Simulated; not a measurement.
# MoTa2O2, PBE with spin-orbit coupling: a self-consistent calculation at fixed positions

Program: an electronic-structure code (development build), plane waves with its own PAW datasets. The cell is a crystal's, with a point defect. It was generated, and needn't be a real material.

## Input

Lengths are in Å, energies in eV and positions fractional. Keys for the starting density, mixing and convergence are left out.

```yaml
crystal:
  lattice:
    - [3.033562, -0.043714, -0.015537]
    - [-0.043714, 2.971049, -0.053646]
    - [-0.039333, -0.135811, 7.647875]
  atoms:
    - { symbol: Mo, position: [0.953588, 0.469993, 0.905553], spin: 2, spin_axis: [0.99988, -0.01441, -0.00512] }
    - { symbol: Ta, position: [0.95994, 0.49418, 0.336694] }
    - { symbol: Ta, position: [0.497325, 0.947776, 0.661327] }
    - { symbol: O, position: [0.021109, 0.495938, 0.612684] }
    - { symbol: O, position: [0.47597, 0.989466, 0.383306] }
kpoints:
  mp_grid: { grid: [6, 6, 3], shift: [0.5, 0.5, 0.5] }
magnetization:
  noncollinear: true
  spin_orbit: true
scf:
  occupations: { method: cold, width: 0.0931 }
hamiltonian:
  pseudopotentials: { kind: paw_fr }
  xc: pbe
basis:
  ecutwfc: 420
```

## Result

- Free energy: -25999.1351 eV per cell, -5199.8270 eV per atom (its zero depends on the PAW datasets)
- Energy extrapolated to zero smearing: -25999.1358 eV per cell
- Valence electrons: 52
- k-points at the start of the run: 108
- Spin: spinor wavefunctions
- Total spin moment of the cell: about (0.0, 0.0, -0.2) μB

Electrons near each atom are the smooth valence density's integral over a sphere (radii in Å: Mo 1.40, Ta 1.40, O 0.95). The spheres may overlap, only waves up to 11 Å⁻¹ are summed, and the values aren't ionic charges. The spin moments are the program's own, under a smooth weight round each atom that overlaps its neighbours', so an atom can show some of a neighbour's spin and they needn't add up to the total.

| Atom | Electrons | Spin moment (x, y, z), μB |
|---|---|---|
| Mo 1 | 12.58 | 0.01, -0.01, -0.14 |
| Ta 2 | 11.46 | 0.00, 0.00, 0.00 |
| Ta 3 | 11.85 | 0.00, 0.00, 0.01 |
| O 4 | 5.91 | 0.00, 0.00, -0.01 |
| O 5 | 5.85 | 0.00, 0.00, 0.01 |

Long-wave Fourier components of the smooth valence density, as its integral over the cell times exp(-iG·r), in electrons:

| h k l | d, Å | Re | Im |
|---|---|---|---|
| 0 0 1 | 7.644 | -9.97 | 6.89 |
| 0 0 2 | 3.822 | -2.86 | 8.76 |
| 1 0 0 | 3.033 | 7.03 | 2.54 |
| 0 1 0 | 2.969 | -7.62 | 0.66 |
| 1 0 -1 | 2.829 | 5.65 | 2.82 |
| 1 0 1 | 2.808 | 5.84 | 0.93 |
| 0 1 -1 | 2.802 | -4.70 | -2.76 |
| 0 1 1 | 2.734 | -6.22 | -1.63 |
| 0 0 3 | 2.548 | 13.1 | 6.46 |
| 1 0 -2 | 2.388 | 4.93 | -6.57 |
| 0 1 -2 | 2.386 | -4.37 | 5.41 |
| 1 0 2 | 2.363 | -0.43 | 6.20 |
| 0 1 2 | 2.305 | 0.11 | -6.81 |
| 1 -1 0 | 2.153 | -19.2 | 0.12 |

This state isn't known to be the ground state.
